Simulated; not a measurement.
# Hf4Sn8Mn, a composed functional: a self-consistent calculation at fixed positions

Program: an electronic-structure code (development build), plane waves with its own PAW datasets. The cell is a crystal's, with a point defect. It was generated, and needn't be a real material.

## Input

Lengths are in Å, energies in eV and positions fractional. Keys for the starting density, mixing and convergence are left out.

```yaml
crystal:
  lattice:
    - [-0.096272, 4.258195, -0.001921]
    - [4.231375, -0.096272, -0.073483]
    - [2.336964, 2.088004, -15.732901]
  atoms:
    - { symbol: Hf, position: [0.452283, 0.198551, 0.603927] }
    - { symbol: Hf, position: [0.189658, 0.459217, 0.098648] }
    - { symbol: Hf, position: [0.555149, 0.796669, 0.405075] }
    - { symbol: Hf, position: [0.811631, 0.554221, 0.901564] }
    - { symbol: Sn, position: [0.284266, 0.01356, 0.935807] }
    - { symbol: Sn, position: [0.0373, 0.282869, 0.435356] }
    - { symbol: Sn, position: [0.713662, 0.961595, 0.067999] }
    - { symbol: Sn, position: [0.977337, 0.711041, 0.563706] }
    - { symbol: Sn, position: [0.624485, 0.372616, 0.257184] }
    - { symbol: Sn, position: [0.386612, 0.628535, 0.747407] }
    - { symbol: Sn, position: [0.879973, 0.10849, 0.748549] }
    - { symbol: Sn, position: [0.122709, 0.841926, 0.253314] }
    - { symbol: Mn, position: [0.910803, 0.606298, 0.710238] }
kpoints:
  mp_grid: { grid: [4, 4, 2], shift: [0.5, 0.0, 0.5] }
magnetization:
  spin_polarized: false
scf:
  occupations: { method: fermi_dirac }
  lower_state_search: "off"
hamiltonian:
  pseudopotentials: { kind: paw }
  xc: { exchange: rpbe, correlation: lyp }
basis:
  ecutwfc: 420
```

## Result

- Free energy: -115018.5659 eV per cell, -8847.5820 eV per atom (its zero depends on the PAW datasets)
- Energy extrapolated to zero smearing: -115018.4094 eV per cell
- Valence electrons: 231
- k-points at the start of the run: 16
- Spin: not polarised

Electrons near each atom are the smooth valence density's integral over a sphere (radii in Å: Hf 1.40, Sn 1.40, Mn 1.40). The spheres may overlap, only waves up to 11 Å⁻¹ are summed, and the values aren't ionic charges.

| Atom | Electrons |
|---|---|
| Hf 1 | 23.89 |
| Hf 2 | 23.86 |
| Hf 3 | 23.89 |
| Hf 4 | 23.87 |
| Sn 5 | 12.42 |
| Sn 6 | 12.43 |
| Sn 7 | 12.41 |
| Sn 8 | 12.61 |
| Sn 9 | 12.36 |
| Sn 10 | 12.88 |
| Sn 11 | 12.95 |
| Sn 12 | 12.36 |
| Mn 13 | 16.18 |

Long-wave Fourier components of the smooth valence density, as its integral over the cell times exp(-iG·r), in electrons:

| h k l | d, Å | Re | Im |
|---|---|---|---|
| 0 0 1 | 15.688 | -4.85 | 15.1 |
| 0 0 2 | 7.844 | 2.56 | -6.95 |
| 0 0 3 | 5.229 | 12.0 | -11.3 |
| 1 0 1 | 4.218 | 4.61 | 6.98 |
| 1 0 0 | 4.215 | 2.34 | 6.95 |
| 0 1 1 | 4.208 | -14.6 | -6.16 |
| 0 1 0 | 4.169 | -21.7 | 13.3 |
| 0 1 2 | 3.966 | -16.7 | -0.95 |
| 1 0 2 | 3.944 | -33.2 | -10.0 |
| 1 0 -1 | 3.938 | 33.3 | -10.8 |
| 0 0 4 | 3.922 | -20.2 | 12.4 |
| 0 1 -1 | 3.872 | -18.7 | 6.50 |
| 0 1 3 | 3.563 | 29.1 | 6.51 |
| 1 0 3 | 3.525 | -20.2 | -2.27 |

This state isn't known to be the ground state.
